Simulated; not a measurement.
# YV2O8Rb3, a composed functional: a self-consistent calculation at fixed positions

Program: an electronic-structure code (development build), plane waves with its own PAW datasets. The cell is a known structure type with other elements put in, at an estimated volume. It was generated, and needn't be a real material.

## Input

Lengths are in Å, energies in eV and positions fractional. Keys for the starting density, mixing and convergence are left out.

```yaml
crystal:
  lattice:
    - [5.98179894, 0.0, 0.0]
    - [-2.99089947, 5.18039358, 0.0]
    - [0.0, 0.0, 7.74985805]
  atoms:
    - { symbol: "Y", position: [0.0, 0.0, 0.5] }
    - { symbol: V, position: [0.6667, 0.3333, 0.7485] }
    - { symbol: V, position: [0.3333, 0.6667, 0.2515] }
    - { symbol: O, position: [0.6667, 0.3333, 0.9587] }
    - { symbol: O, position: [0.3333, 0.6667, 0.0413] }
    - { symbol: O, position: [0.3504, 0.1752, 0.6735] }
    - { symbol: O, position: [0.8248, 0.1752, 0.6735] }
    - { symbol: O, position: [0.8248, 0.6496, 0.6735] }
    - { symbol: O, position: [0.1752, 0.3504, 0.3265] }
    - { symbol: O, position: [0.1752, 0.8248, 0.3265] }
    - { symbol: O, position: [0.6496, 0.8248, 0.3265] }
    - { symbol: Rb, position: [0.6667, 0.3333, 0.2931] }
    - { symbol: Rb, position: [0.3333, 0.6667, 0.7069] }
    - { symbol: Rb, position: [0.0, 0.0, 0.0] }
kpoints:
  mp_grid: { grid: [4, 4, 3], shift: [0.0, 0.0, 0.5] }
magnetization:
  spin_polarized: false
scf:
  occupations: { method: fermi_dirac }
  lower_state_search: "off"
hamiltonian:
  pseudopotentials: { kind: paw }
  xc: { exchange: r2scan, correlation: pbe }
basis:
  ecutwfc: 500
```

## Result

- Free energy: -24092.8954 eV per cell, -1720.9211 eV per atom (its zero depends on the PAW datasets)
- Energy extrapolated to zero smearing: -24092.8954 eV per cell
- Valence electrons: 112
- k-points at the start of the run: 17
- Spin: not polarised

Electrons near each atom are the smooth valence density's integral over a sphere (radii in Å: Y 1.40, V 1.40, O 0.95, Rb 1.40). The spheres may overlap, only waves up to 11 Å⁻¹ are summed, and the values aren't ionic charges.

| Atom | Electrons |
|---|---|
| Y 1 | 8.94 |
| V 2 | 14.88 |
| V 3 | 14.88 |
| O 4 | 5.77 |
| O 5 | 5.77 |
| O 6 | 5.78 |
| O 7 | 5.78 |
| O 8 | 5.78 |
| O 9 | 5.78 |
| O 10 | 5.78 |
| O 11 | 5.78 |
| Rb 12 | 7.52 |
| Rb 13 | 7.52 |
| Rb 14 | 7.46 |

Long-wave Fourier components of the smooth valence density, as its integral over the cell times exp(-iG·r), in electrons:

| h k l | d, Å | Re | Im |
|---|---|---|---|
| 0 0 1 | 7.750 | -11.0 | 0.00 |
| 1 0 0 | 5.180 | -4.70 | 0.00 |
| 0 1 0 | 5.180 | -4.70 | 0.00 |
| 1 -1 0 | 5.180 | -4.73 | 0.00 |
| 0 1 1 | 4.307 | 12.7 | 0.00 |
| 0 1 -1 | 4.307 | -25.3 | 0.00 |
| 1 0 1 | 4.307 | -25.3 | 0.00 |
| 1 0 -1 | 4.307 | 12.7 | 0.00 |
| 1 -1 1 | 4.307 | 12.7 | 0.00 |
| 1 -1 -1 | 4.307 | -25.3 | 0.00 |
| 0 0 2 | 3.875 | -25.0 | 0.00 |
| 0 1 2 | 3.103 | 16.2 | 0.00 |
| 0 1 -2 | 3.103 | 15.9 | 0.00 |
| 1 0 2 | 3.103 | 15.9 | 0.00 |

This state isn't known to be the ground state.
